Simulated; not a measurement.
# K2, r2SCAN: a self-consistent calculation at fixed positions

Program: an electronic-structure code (development build), plane waves with its own PAW datasets. The system is an isolated atom, molecule or cluster in a periodic box.

## Input

Lengths are in Å, energies in eV and positions fractional. Keys for the starting density, mixing and convergence are left out.

```yaml
crystal:
  lattice:
    - [15.640527, 0.0, 0.0]
    - [0.0, 15.640527, 0.0]
    - [0.0, 0.0, 15.640527]
  atoms:
    - { symbol: K, position: [0.5, 0.5, 0.285814269], spin: 1.0 }
    - { symbol: K, position: [0.5, 0.5, 0.714185731], spin: -1.0 }
kpoints:
  mp_grid: { grid: [1, 1, 1], shift: [0.0, 0.0, 0.0] }
magnetization:
  spin_polarized: true
scf:
  occupations: { method: fermi_dirac }
hamiltonian:
  pseudopotentials: { kind: paw }
  xc: r2scan
basis:
  ecutwfc: 500
```

## Result

- Free energy: -3083.3877 eV per cell, -1541.6938 eV per atom (its zero depends on the PAW datasets)
- Energy extrapolated to zero smearing: -3083.3828 eV per cell
- Valence electrons: 18
- k-points at the start of the run: 1
- Spin: collinear
- Total spin moment of the cell: about 0.0 μB

Electrons near each atom are the smooth valence density's integral over a sphere (radii in Å: K 1.40). The spheres may overlap, only waves up to 11 Å⁻¹ are summed, and the values aren't ionic charges. The spin moments are the program's own, from other spheres that don't overlap.

| Atom | Electrons | Spin moment, μB |
|---|---|---|
| K 1 | 7.79 | 0.62 |
| K 2 | 7.79 | -0.62 |

Long-wave Fourier components of the smooth valence density, as its integral over the cell times exp(-iG·r), in electrons:

| h k l | d, Å | Re | Im |
|---|---|---|---|
| 0 0 1 | 15.640 | -3.95 | 0.00 |
| 0 1 0 | 15.640 | -17.3 | 0.00 |
| 1 0 0 | 15.640 | -17.3 | 0.00 |
| 0 1 1 | 11.059 | 3.80 | 0.00 |
| 0 1 -1 | 11.059 | 3.80 | 0.00 |
| 1 0 1 | 11.059 | 3.80 | 0.00 |
| 1 0 -1 | 11.059 | 3.80 | 0.00 |
| 1 1 0 | 11.059 | 16.8 | 0.00 |
| 1 -1 0 | 11.059 | 16.8 | 0.00 |
| 1 1 1 | 9.030 | -3.67 | 0.00 |
| 1 1 -1 | 9.030 | -3.67 | 0.00 |
| 1 -1 1 | 9.030 | -3.67 | 0.00 |
| 1 -1 -1 | 9.030 | -3.67 | 0.00 |
| 0 0 2 | 7.820 | -14.0 | 0.00 |

This state isn't known to be the ground state.
